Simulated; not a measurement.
# Hg2Sb4S8, a composed functional: a self-consistent calculation at fixed positions

Program: an electronic-structure code (development build), plane waves with its own PAW datasets. The cell is a known structure type with other elements put in, at an estimated volume. It was generated, and needn't be a real material.

## Input

Lengths are in Å, energies in eV and positions fractional. Keys for the starting density, mixing and convergence are left out.

```yaml
crystal:
  lattice:
    - [0.0, 3.980455, 0.0]
    - [6.946188, -1.990227, 0.0]
    - [-0.449968, 1.990227, -12.079945]
  atoms:
    - { symbol: Hg, position: [0.0, 0.0, 0.0] }
    - { symbol: Hg, position: [0.0, 0.5, 0.5] }
    - { symbol: Sb, position: [0.226, 0.0841, 0.6321] }
    - { symbol: Sb, position: [0.774, 0.9159, 0.3679] }
    - { symbol: Sb, position: [0.3499, 0.5619, 0.8621] }
    - { symbol: Sb, position: [0.6501, 0.4381, 0.1379] }
    - { symbol: S, position: [0.6859, 0.307, 0.9352] }
    - { symbol: S, position: [0.3141, 0.693, 0.0648] }
    - { symbol: S, position: [0.9991, 0.8281, 0.8299] }
    - { symbol: S, position: [0.0009, 0.1719, 0.1701] }
    - { symbol: S, position: [0.6244, 0.8208, 0.572] }
    - { symbol: S, position: [0.3756, 0.1792, 0.428] }
    - { symbol: S, position: [0.8432, 0.3621, 0.6757] }
    - { symbol: S, position: [0.1568, 0.6379, 0.3243] }
kpoints:
  mp_grid: { grid: [5, 3, 2], shift: [0.5, 0.5, 0.5] }
magnetization:
  spin_polarized: false
scf:
  occupations: { method: fermi_dirac }
  lower_state_search: "off"
hamiltonian:
  pseudopotentials: { kind: paw }
  xc: { exchange: r2scan, correlation: pbe }
basis:
  ecutwfc: 500
```

## Result

- Free energy: -60897.5601 eV per cell, -4349.8257 eV per atom (its zero depends on the PAW datasets)
- Energy extrapolated to zero smearing: -60897.5599 eV per cell
- Valence electrons: 148
- k-points at the start of the run: 15
- Spin: not polarised

Electrons near each atom are the smooth valence density's integral over a sphere (radii in Å: Hg 1.40, Sb 1.40, S 1.32). The spheres may overlap, only waves up to 11 Å⁻¹ are summed, and the values aren't ionic charges.

| Atom | Electrons |
|---|---|
| Hg 1 | 18.66 |
| Hg 2 | 18.64 |
| Sb 3 | 12.80 |
| Sb 4 | 12.80 |
| Sb 5 | 12.79 |
| Sb 6 | 12.79 |
| S 7 | 5.29 |
| S 8 | 5.29 |
| S 9 | 5.38 |
| S 10 | 5.38 |
| S 11 | 5.30 |
| S 12 | 5.30 |
| S 13 | 5.34 |
| S 14 | 5.34 |

Long-wave Fourier components of the smooth valence density, as its integral over the cell times exp(-iG·r), in electrons:

| h k l | d, Å | Re | Im |
|---|---|---|---|
| 0 0 1 | 12.080 | -0.20 | 0.00 |
| 0 1 0 | 6.941 | -2.66 | 0.00 |
| 0 1 -1 | 6.118 | 2.22 | 0.00 |
| 0 0 2 | 6.040 | 30.3 | 0.00 |
| 0 1 1 | 5.924 | 4.16 | 0.00 |
| 0 1 -2 | 4.643 | 22.8 | 0.00 |
| 0 1 2 | 4.475 | -16.5 | 0.00 |
| 0 0 3 | 4.027 | -0.32 | 0.00 |
| 1 0 0 | 3.785 | 23.5 | 0.00 |
| 1 -1 1 | 3.785 | 23.5 | 0.00 |
| 1 0 1 | 3.773 | 11.3 | 0.00 |
| 1 -1 0 | 3.773 | 11.3 | 0.00 |
| 0 1 -3 | 3.541 | 46.8 | 0.00 |
| 0 2 0 | 3.471 | 37.7 | 0.00 |

This state isn't known to be the ground state.
